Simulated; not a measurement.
# Se4Rh2Ni, a composed functional: a self-consistent calculation at fixed positions

Program: an electronic-structure code (development build), plane waves with its own PAW datasets. The cell is strained, with displaced atoms. It was generated, and needn't be a real material.

## Input

Lengths are in Å, energies in eV and positions fractional. Keys for the starting density, mixing and convergence are left out.

```yaml
crystal:
  lattice:
    - [-0.000965, 3.656982, -0.010632]
    - [6.190275, -1.830119, 0.020852]
    - [2.985034, 0.015317, -5.563901]
  atoms:
    - { symbol: Se, position: [0.081908, 0.248572, 0.518248] }
    - { symbol: Se, position: [0.853105, 0.745456, 0.453938] }
    - { symbol: Se, position: [0.692858, 0.266365, 0.015314] }
    - { symbol: Se, position: [0.348512, 0.709107, 0.965462] }
    - { symbol: Rh, position: [0.637761, 0.399398, 0.310814] }
    - { symbol: Rh, position: [0.349558, 0.506256, 0.72324] }
    - { symbol: Ni, position: [0.997451, 0.013346, 0.01132] }
kpoints:
  mp_grid: { grid: [4, 2, 2], shift: [0, 0, 0] }
magnetization:
  spin_polarized: false
scf:
  occupations: { method: fermi_dirac }
hamiltonian:
  pseudopotentials: { kind: paw }
  xc: { preset: r2scan0, exx: 0.207 }
basis:
  ecutwfc: 500
```

## Result

The hybrid ran on the mesh above. Its free energy and density were then corrected to a 5×4×3 mesh, by adding the change that an r2SCAN run showed between the two meshes.

- Free energy: -40581.0641 eV per cell, -5797.2949 eV per atom (its zero depends on the PAW datasets)
- Valence electrons: 116
- k-points at the start of the run: 12
- Spin: not polarised

Electrons near each atom are the smooth valence density's integral over a sphere (radii in Å: Se 1.40, Rh 1.40, Ni 1.38). The spheres may overlap, only waves up to 11 Å⁻¹ are summed, and the values aren't ionic charges.

| Atom | Electrons |
|---|---|
| Se 1 | 15.59 |
| Se 2 | 15.27 |
| Se 3 | 15.34 |
| Se 4 | 15.02 |
| Rh 5 | 16.78 |
| Rh 6 | 16.70 |
| Ni 7 | 17.62 |

Long-wave Fourier components of the smooth valence density, as the integral over the cell of the density times exp(-iG·r), in electrons:

| h k l | d, Å | Re | Im |
|---|---|---|---|
| 0 0 1 | 5.571 | 8.71 | -1.02 |
| 0 1 0 | 5.462 | -15.2 | -9.74 |
| 0 1 1 | 5.360 | 11.1 | -3.50 |
| 1 -1 0 | 3.471 | 18.9 | 6.09 |
| 1 0 0 | 3.464 | 6.11 | 4.70 |
| 0 1 -1 | 3.216 | 21.2 | 5.25 |
| 1 0 1 | 3.170 | 14.3 | -5.50 |
| 1 -1 -1 | 3.157 | 6.49 | 2.63 |
| 0 1 2 | 3.154 | 16.1 | -5.19 |
| 0 2 1 | 3.094 | 23.5 | -0.74 |
| 0 0 2 | 2.786 | 34.5 | 7.40 |
| 1 -1 1 | 2.772 | -38.8 | 5.84 |
| 1 0 -1 | 2.757 | -28.3 | -0.29 |
| 0 2 0 | 2.731 | -13.5 | 2.67 |

This state isn't known to be the ground state. Spin polarisation was switched off, and a magnetic state may lie much lower.
